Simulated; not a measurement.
# Ir2V2, BLYP with spin-orbit coupling: a self-consistent calculation at fixed positions

Program: an electronic-structure code (development build), plane waves with its own PAW datasets. The cell is strained, with displaced atoms. It was generated, and needn't be a real material.

## Input

Lengths are in Å, energies in eV and positions fractional. Keys for the starting density, mixing and convergence are left out.

```yaml
crystal:
  lattice:
    - [3.913623, -0.026823, 0.01502]
    - [-0.026823, 3.896416, -0.014141]
    - [0.014, -0.013181, 3.634831]
  atoms:
    - { symbol: Ir, position: [0.505627, 0.494087, 0.006567] }
    - { symbol: Ir, position: [0.00912, 0.994593, 9.4e-05] }
    - { symbol: V, position: [0.006038, 0.512034, 0.489664] }
    - { symbol: V, position: [0.506013, 0.009674, 0.501933] }
kpoints:
  mp_grid: { grid: [5, 5, 5], shift: [0.0, 0.0, 0.0] }
magnetization:
  noncollinear: true
  spin_orbit: true
scf:
  occupations: { method: fermi_dirac }
hamiltonian:
  pseudopotentials: { kind: paw_fr }
  xc: blyp
basis:
  ecutwfc: 420
```

## Result

- Free energy: -29826.0563 eV per cell, -7456.5141 eV per atom (its zero depends on the PAW datasets)
- Energy extrapolated to zero smearing: -29825.9814 eV per cell
- Valence electrons: 60
- k-points at the start of the run: 63
- Spin: spinor wavefunctions, with every site's spin moment under 0.01 μB

Electrons near each atom are the smooth valence density's integral over a sphere (radii in Å: Ir 1.40, V 1.40). The spheres may overlap, only waves up to 11 Å⁻¹ are summed, and the values aren't ionic charges.

| Atom | Electrons |
|---|---|
| Ir 1 | 16.24 |
| Ir 2 | 16.24 |
| V 3 | 12.54 |
| V 4 | 12.53 |

Long-wave Fourier components of the smooth valence density, as the integral over the cell of the density times exp(-iG·r), in electrons:

| h k l | d, Å | Re | Im |
|---|---|---|---|
| 1 0 0 | 3.913 | -0.01 | -0.27 |
| 0 1 0 | 3.896 | 0.01 | 0.11 |
| 0 0 1 | 3.635 | 4.44 | -1.00 |
| 1 -1 0 | 2.780 | 2.59 | -2.01 |
| 1 1 0 | 2.742 | 2.63 | 1.48 |
| 1 0 1 | 2.673 | 0.00 | -0.43 |
| 0 1 -1 | 2.667 | -0.05 | -1.10 |
| 1 0 -1 | 2.653 | 0.02 | 0.04 |
| 0 1 1 | 2.648 | 0.01 | 0.81 |
| 1 -1 1 | 2.220 | 26.2 | -0.66 |
| 1 -1 -1 | 2.197 | 25.9 | -0.76 |
| 1 1 1 | 2.189 | 25.7 | -1.42 |
| 1 1 -1 | 2.189 | 25.6 | -1.53 |
| 2 0 0 | 1.957 | 21.8 | -1.84 |

This state isn't known to be the ground state.
